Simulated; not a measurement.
# Cu2BaZrSe6Y2, PBE: a self-consistent calculation at fixed positions

Program: an electronic-structure code (development build), plane waves with its own PAW datasets. The cell is a crystal's, with a point defect. It was generated, and needn't be a real material.

## Input

Lengths are in Å, energies in eV and positions fractional. Keys for the starting density, mixing and convergence are left out.

```yaml
crystal:
  lattice:
    - [4.267098, 0.005013, -0.037009]
    - [2.125173, -7.024162, -0.032469]
    - [0.094914, -0.021436, -10.707905]
  atoms:
    - { symbol: Cu, position: [0.435512, 0.050749, 0.751556] }
    - { symbol: Cu, position: [0.550193, 0.923177, 0.264223] }
    - { symbol: Ba, position: [0.827119, 0.48119, 0.744652] }
    - { symbol: Zr, position: [0.260104, 0.460821, 0.244214] }
    - { symbol: Se, position: [0.344513, 0.281526, 0.94076] }
    - { symbol: Se, position: [0.660309, 0.736311, 0.440471] }
    - { symbol: Se, position: [0.657143, 0.708622, 0.052206] }
    - { symbol: Se, position: [0.309203, 0.282422, 0.562302] }
    - { symbol: "Y", position: [0.054896, 0.985796, 0.008265] }
    - { symbol: "Y", position: [0.049628, 0.006184, 0.503148] }
    - { symbol: Se, position: [0.10186, 0.834255, 0.763458] }
    - { symbol: Se, position: [0.008732, 0.144269, 0.239613] }
kpoints:
  mp_grid: { grid: [5, 3, 2], shift: [0.5, 0.5, 0.0] }
magnetization:
  spin_polarized: false
scf:
  occupations: { method: fermi_dirac }
  lower_state_search: "off"
hamiltonian:
  pseudopotentials: { kind: paw }
  xc: pbe
basis:
  ecutwfc: 420
```

## Result

- Free energy: -63908.1337 eV per cell, -5325.6778 eV per atom (its zero depends on the PAW datasets)
- Energy extrapolated to zero smearing: -63907.9965 eV per cell
- Valence electrons: 178
- k-points at the start of the run: 16
- Spin: not polarised

Electrons near each atom are the smooth valence density's integral over a sphere (radii in Å: Cu 1.40, Ba 1.40, Zr 1.40, Se 1.40, Y 1.40). The spheres may overlap, only waves up to 11 Å⁻¹ are summed, and the values aren't ionic charges.

| Atom | Electrons |
|---|---|
| Cu 1 | 18.40 |
| Cu 2 | 18.49 |
| Ba 3 | 7.40 |
| Zr 4 | 9.67 |
| Se 5 | 15.05 |
| Se 6 | 15.07 |
| Se 7 | 14.96 |
| Se 8 | 15.12 |
| Y 9 | 8.80 |
| Y 10 | 8.79 |
| Se 11 | 15.11 |
| Se 12 | 15.14 |

Long-wave Fourier components of the smooth valence density, as its integral over the cell times exp(-iG·r), in electrons:

| h k l | d, Å | Re | Im |
|---|---|---|---|
| 0 0 1 | 10.707 | 1.32 | -1.51 |
| 0 1 0 | 7.027 | 39.3 | 0.93 |
| 0 1 1 | 5.885 | 6.30 | 1.19 |
| 0 1 -1 | 5.864 | -11.3 | -0.68 |
| 0 0 2 | 5.353 | -19.7 | 2.27 |
| 0 1 2 | 4.267 | -30.3 | 5.01 |
| 0 1 -2 | 4.250 | -18.1 | -3.59 |
| 1 0 0 | 4.085 | -18.0 | -18.4 |
| 1 1 0 | 4.080 | -41.9 | -12.5 |
| 1 0 1 | 3.837 | 21.8 | 0.30 |
| 1 1 1 | 3.835 | -10.4 | 3.80 |
| 1 0 -1 | 3.797 | -21.6 | -1.54 |
| 1 1 -1 | 3.790 | 22.0 | -1.42 |
| 0 0 3 | 3.569 | -0.01 | 2.56 |

This state isn't known to be the ground state.
